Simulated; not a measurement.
# Na2Ge2PbIn, a composed functional: a self-consistent calculation at fixed positions

Program: an electronic-structure code (development build), plane waves with its own PAW datasets. The cell is a crystal's, with a point defect. It was generated, and needn't be a real material.

## Input

Lengths are in Å, energies in eV and positions fractional. Keys for the starting density, mixing and convergence are left out.

```yaml
crystal:
  lattice:
    - [4.570921, -0.039962, 0.015931]
    - [-0.039962, 4.58321, -0.005812]
    - [0.028416, -0.010366, 8.224987]
  atoms:
    - { symbol: Na, position: [0.250101, 0.258082, 0.615789] }
    - { symbol: Na, position: [0.738249, 0.688805, 0.418665] }
    - { symbol: Ge, position: [0.237789, 0.208456, 0.197467] }
    - { symbol: Ge, position: [0.714347, 0.738131, 0.795184] }
    - { symbol: Pb, position: [0.707831, 0.258202, 0.974784] }
    - { symbol: In, position: [0.229084, 0.73536, 0.982824] }
kpoints:
  mp_grid: { grid: [4, 4, 3], shift: [0.0, 0.0, 0.0] }
magnetization:
  spin_polarized: false
scf:
  occupations: { method: gaussian, width: 0.0446 }
  lower_state_search: "off"
hamiltonian:
  pseudopotentials: { kind: paw }
  xc: { exchange: r2scan, correlation: pbe }
basis:
  ecutwfc: 500
```

## Result

- Free energy: -29111.9175 eV per cell, -4851.9863 eV per atom (its zero depends on the PAW datasets)
- Energy extrapolated to zero smearing: -29111.9170 eV per cell
- Valence electrons: 73
- k-points at the start of the run: 26
- Spin: not polarised

Electrons near each atom are the smooth valence density's integral over a sphere (radii in Å: Na 1.40, Ge 1.40, Pb 1.40, In 1.40). The spheres may overlap, only waves up to 11 Å⁻¹ are summed, and the values aren't ionic charges.

| Atom | Electrons |
|---|---|
| Na 1 | 8.14 |
| Na 2 | 8.16 |
| Ge 3 | 12.76 |
| Ge 4 | 12.98 |
| Pb 5 | 12.12 |
| In 6 | 11.47 |

Long-wave Fourier components of the smooth valence density, as its integral over the cell times exp(-iG·r), in electrons:

| h k l | d, Å | Re | Im |
|---|---|---|---|
| 0 0 1 | 8.225 | 18.7 | 4.93 |
| 0 1 0 | 4.583 | -2.54 | -0.54 |
| 1 0 0 | 4.570 | -3.68 | -0.17 |
| 0 0 2 | 4.112 | 4.51 | 3.09 |
| 0 1 -1 | 4.007 | 14.5 | 1.55 |
| 1 0 1 | 4.007 | -14.4 | -4.77 |
| 0 1 1 | 3.999 | -10.3 | -3.70 |
| 1 0 -1 | 3.983 | 12.0 | 1.69 |
| 1 -1 0 | 3.265 | 17.6 | -4.95 |
| 1 1 0 | 3.208 | -16.4 | -5.49 |
| 1 0 2 | 3.068 | -24.0 | -0.49 |
| 0 1 -2 | 3.064 | 18.4 | 5.87 |
| 0 1 2 | 3.057 | -25.9 | -2.14 |
| 1 0 -2 | 3.047 | 24.1 | 4.36 |

This state isn't known to be the ground state.
